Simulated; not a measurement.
# S2C4NOH9, PBE: a self-consistent calculation at fixed positions

Program: an electronic-structure code (development build), plane waves with its own PAW datasets. The system is an isolated atom, molecule or cluster in a periodic box.

## Input

Lengths are in Å, energies in eV and positions fractional. Keys for the starting density, mixing and convergence are left out.

```yaml
crystal:
  lattice:
    - [13.122187, 0.0, 0.0]
    - [0.0, 15.291621, 0.0]
    - [0.0, 0.0, 16.746154]
  atoms:
    - { symbol: S, position: [0.39766923, 0.514478377, 0.568355363] }
    - { symbol: C, position: [0.508763451, 0.482763806, 0.627622069] }
    - { symbol: C, position: [0.457440817, 0.506967973, 0.46915594] }
    - { symbol: C, position: [0.509683505, 0.419767297, 0.461350331] }
    - { symbol: "N", position: [0.537328152, 0.4034904, 0.3750515] }
    - { symbol: S, position: [0.550041497, 0.594529662, 0.457493098] }
    - { symbol: C, position: [0.538217655, 0.604347235, 0.350607386] }
    - { symbol: O, position: [0.478011883, 0.658748396, 0.323129321] }
    - { symbol: H, position: [0.526261962, 0.415885557, 0.61366392] }
    - { symbol: H, position: [0.570532779, 0.523198312, 0.61315963] }
    - { symbol: H, position: [0.487665317, 0.488562005, 0.688388749] }
    - { symbol: H, position: [0.401460343, 0.511665096, 0.425652655] }
    - { symbol: H, position: [0.456899005, 0.367411698, 0.478923312] }
    - { symbol: H, position: [0.578348196, 0.414949464, 0.495964136] }
    - { symbol: H, position: [0.556623346, 0.341251604, 0.371134314] }
    - { symbol: H, position: [0.60233077, 0.440530392, 0.366333463] }
    - { symbol: H, position: [0.583257412, 0.566678894, 0.311611251] }
kpoints:
  mp_grid: { grid: [1, 1, 1], shift: [0.0, 0.0, 0.0] }
magnetization:
  spin_polarized: false
scf:
  occupations: { method: cold, width: 0.0399 }
  lower_state_search: "off"
hamiltonian:
  pseudopotentials: { kind: paw }
  xc: pbe
basis:
  ecutwfc: 420
```

## Result

- Free energy: -3901.3411 eV per cell, -229.4907 eV per atom (its zero depends on the PAW datasets)
- Energy extrapolated to zero smearing: -3901.3411 eV per cell
- Valence electrons: 48
- k-points at the start of the run: 1
- Spin: not polarised

Electrons near each atom are the smooth valence density's integral over a sphere (radii in Å: S 1.32, C 1.06, N 1.02, O 0.95, H 0.66). The spheres may overlap, only waves up to 11 Å⁻¹ are summed, and the values aren't ionic charges.

| Atom | Electrons |
|---|---|
| S 1 | 5.63 |
| C 2 | 4.59 |
| C 3 | 4.49 |
| C 4 | 4.71 |
| N 5 | 5.43 |
| S 6 | 5.71 |
| C 7 | 4.91 |
| O 8 | 5.86 |
| H 9 | 0.90 |
| H 10 | 0.93 |
| H 11 | 0.91 |
| H 12 | 0.94 |
| H 13 | 0.87 |
| H 14 | 0.91 |
| H 15 | 1.03 |
| H 16 | 0.94 |
| H 17 | 0.92 |

Long-wave Fourier components of the smooth valence density, as its integral over the cell times exp(-iG·r), in electrons:

| h k l | d, Å | Re | Im |
|---|---|---|---|
| 0 0 1 | 16.746 | -36.2 | -10.8 |
| 0 1 0 | 15.292 | -39.7 | 4.03 |
| 1 0 0 | 13.122 | -43.8 | 0.32 |
| 0 1 1 | 11.292 | 35.3 | 4.89 |
| 0 1 -1 | 11.292 | 26.0 | -7.42 |
| 1 0 1 | 10.329 | 35.6 | 10.7 |
| 1 0 -1 | 10.329 | 30.0 | -10.2 |
| 1 1 0 | 9.958 | 36.8 | -3.56 |
| 1 -1 0 | 9.958 | 35.4 | 3.84 |
| 1 1 1 | 8.559 | -35.0 | -6.10 |
| 1 1 -1 | 8.559 | -20.9 | 6.82 |
| 1 -1 1 | 8.559 | -25.4 | -7.28 |
| 1 -1 -1 | 8.559 | -29.3 | 3.83 |
| 0 0 2 | 8.373 | 11.3 | 11.8 |

This state isn't known to be the ground state.
